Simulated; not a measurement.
# RbFeO3, HSE06: a self-consistent calculation at fixed positions

Program: an electronic-structure code (development build), plane waves with its own PAW datasets. The cell is a known structure type with other elements put in, at an estimated volume. It was generated, and needn't be a real material.

## Input

Lengths are in Å, energies in eV and positions fractional. Keys for the starting density, mixing and convergence are left out.

```yaml
crystal:
  lattice:
    - [-3.902842, 0.0, 0.0]
    - [0.0, -2.844598, 2.865609]
    - [0.0, 2.844598, 2.865609]
  atoms:
    - { symbol: Rb, position: [0.0, 0.02736, 0.02736] }
    - { symbol: Fe, position: [0.5, 0.5057, 0.5057], spin: 4.0 }
    - { symbol: O, position: [0.0, 0.5487, 0.5487] }
    - { symbol: O, position: [0.5, 0.0581, 0.5403] }
    - { symbol: O, position: [0.5, 0.5403, 0.0581] }
kpoints:
  mp_grid: { grid: [5, 5, 5], shift: [0, 0, 0] }
magnetization:
  spin_polarized: true
scf:
  occupations: { method: fermi_dirac, width: 0.028 }
hamiltonian:
  pseudopotentials: { kind: paw }
  xc: hse06
basis:
  ecutwfc: 420
```

## Result

- Free energy: -9446.9365 eV per cell, -1889.3873 eV per atom (its zero depends on the PAW datasets)
- Energy extrapolated to zero smearing: -9446.9361 eV per cell
- Valence electrons: 43
- k-points at the start of the run: 27
- Spin: collinear
- Total spin moment of the cell: about 3.0 μB

Electrons near each atom are the smooth valence density's integral over a sphere (radii in Å: Rb 1.40, Fe 1.40, O 0.95). The spheres may overlap, only waves up to 11 Å⁻¹ are summed, and the values aren't ionic charges. The spin moments are the program's own, from other spheres that don't overlap.

| Atom | Electrons | Spin moment, μB |
|---|---|---|
| Rb 1 | 7.58 | -0.01 |
| Fe 2 | 16.20 | 3.33 |
| O 3 | 5.51 | -0.60 |
| O 4 | 5.61 | -0.01 |
| O 5 | 5.61 | -0.01 |

Long-wave Fourier components of the smooth valence density, as its integral over the cell times exp(-iG·r), in electrons:

| h k l | d, Å | Re | Im |
|---|---|---|---|
| 0 0 1 | 4.038 | -12.0 | 0.40 |
| 0 1 0 | 4.038 | -12.0 | 0.40 |
| 1 0 0 | 3.903 | -12.2 | 0.00 |
| 0 1 1 | 2.866 | 11.0 | 0.50 |
| 0 1 -1 | 2.845 | 10.1 | 0.00 |
| 1 0 1 | 2.806 | 10.5 | 0.76 |
| 1 0 -1 | 2.806 | 10.5 | -0.76 |
| 1 1 0 | 2.806 | 10.5 | 0.76 |
| 1 -1 0 | 2.806 | 10.5 | -0.76 |
| 1 1 1 | 2.310 | 1.88 | -6.52 |
| 1 -1 -1 | 2.310 | 1.88 | 6.52 |
| 1 1 -1 | 2.299 | 3.84 | 0.00 |
| 1 -1 1 | 2.299 | 3.84 | 0.00 |
| 0 0 2 | 2.019 | 17.5 | -6.50 |

This state isn't known to be the ground state. A hybrid can settle in a wrong state on a partly filled d or f shell, so these values are doubtful.
